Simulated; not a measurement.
# Ag6As4, PBE: a self-consistent calculation at fixed positions

Program: an electronic-structure code (development build), plane waves with its own PAW datasets. The cell is a known structure type with other elements put in, then strained and with its atoms displaced. It was generated, and needn't be a real material.

## Input

Lengths are in Å, energies in eV and positions fractional. Keys for the starting density, mixing and convergence are left out.

```yaml
crystal:
  lattice:
    - [6.71967, 0.122573, -0.178352]
    - [0.122573, 6.426544, -0.136655]
    - [-0.178352, -0.136655, 6.448877]
  atoms:
    - { symbol: Ag, position: [0.985562, 0.486253, 0.519273] }
    - { symbol: Ag, position: [0.986149, 0.464831, 0.011892] }
    - { symbol: Ag, position: [0.508578, 0.017446, 0.489257] }
    - { symbol: Ag, position: [0.004658, 0.022825, 0.463958] }
    - { symbol: Ag, position: [0.492006, 0.00713, 0.978184] }
    - { symbol: Ag, position: [0.461349, 0.523785, 0.997979] }
    - { symbol: As, position: [0.258103, 0.261131, 0.231024] }
    - { symbol: As, position: [0.263765, 0.749121, 0.727068] }
    - { symbol: As, position: [0.768238, 0.750102, 0.242874] }
    - { symbol: As, position: [0.759393, 0.244475, 0.753075] }
kpoints:
  mp_grid: { grid: [3, 3, 3], shift: [0.5, 0.0, 0.5] }
magnetization:
  spin_polarized: false
scf:
  occupations: { method: gaussian, width: 0.0837 }
  lower_state_search: "off"
hamiltonian:
  pseudopotentials: { kind: paw }
  xc: pbe
basis:
  ecutwfc: 420
```

## Result

- Free energy: -64963.2143 eV per cell, -6496.3214 eV per atom (its zero depends on the PAW datasets)
- Energy extrapolated to zero smearing: -64963.1926 eV per cell
- Valence electrons: 174
- k-points at the start of the run: 14
- Spin: not polarised

Electrons near each atom are the smooth valence density's integral over a sphere (radii in Å: Ag 1.40, As 1.40). The spheres may overlap, only waves up to 11 Å⁻¹ are summed, and the values aren't ionic charges.

| Atom | Electrons |
|---|---|
| Ag 1 | 17.90 |
| Ag 2 | 17.97 |
| Ag 3 | 17.88 |
| Ag 4 | 17.89 |
| Ag 5 | 17.90 |
| Ag 6 | 17.92 |
| As 7 | 13.80 |
| As 8 | 13.74 |
| As 9 | 13.74 |
| As 10 | 13.77 |

Long-wave Fourier components of the smooth valence density, as its integral over the cell times exp(-iG·r), in electrons:

| h k l | d, Å | Re | Im |
|---|---|---|---|
| 1 0 0 | 6.709 | 0.90 | -1.58 |
| 0 0 1 | 6.438 | 0.92 | -1.68 |
| 0 1 0 | 6.419 | -0.16 | -7.73 |
| 1 0 -1 | 4.773 | -30.4 | 1.27 |
| 1 1 0 | 4.723 | -30.6 | -4.75 |
| 0 1 -1 | 4.642 | -30.1 | 2.68 |
| 1 -1 0 | 4.558 | -32.3 | 8.56 |
| 1 0 1 | 4.527 | -30.1 | -9.10 |
| 0 1 1 | 4.455 | -30.5 | -1.58 |
| 1 1 -1 | 3.937 | -5.97 | -41.3 |
| 1 -1 -1 | 3.732 | 5.38 | 54.7 |
| 1 -1 1 | 3.708 | 0.26 | -44.1 |
| 1 1 1 | 3.691 | 0.98 | 39.7 |
| 2 0 0 | 3.354 | 37.0 | 16.9 |

This state isn't known to be the ground state.
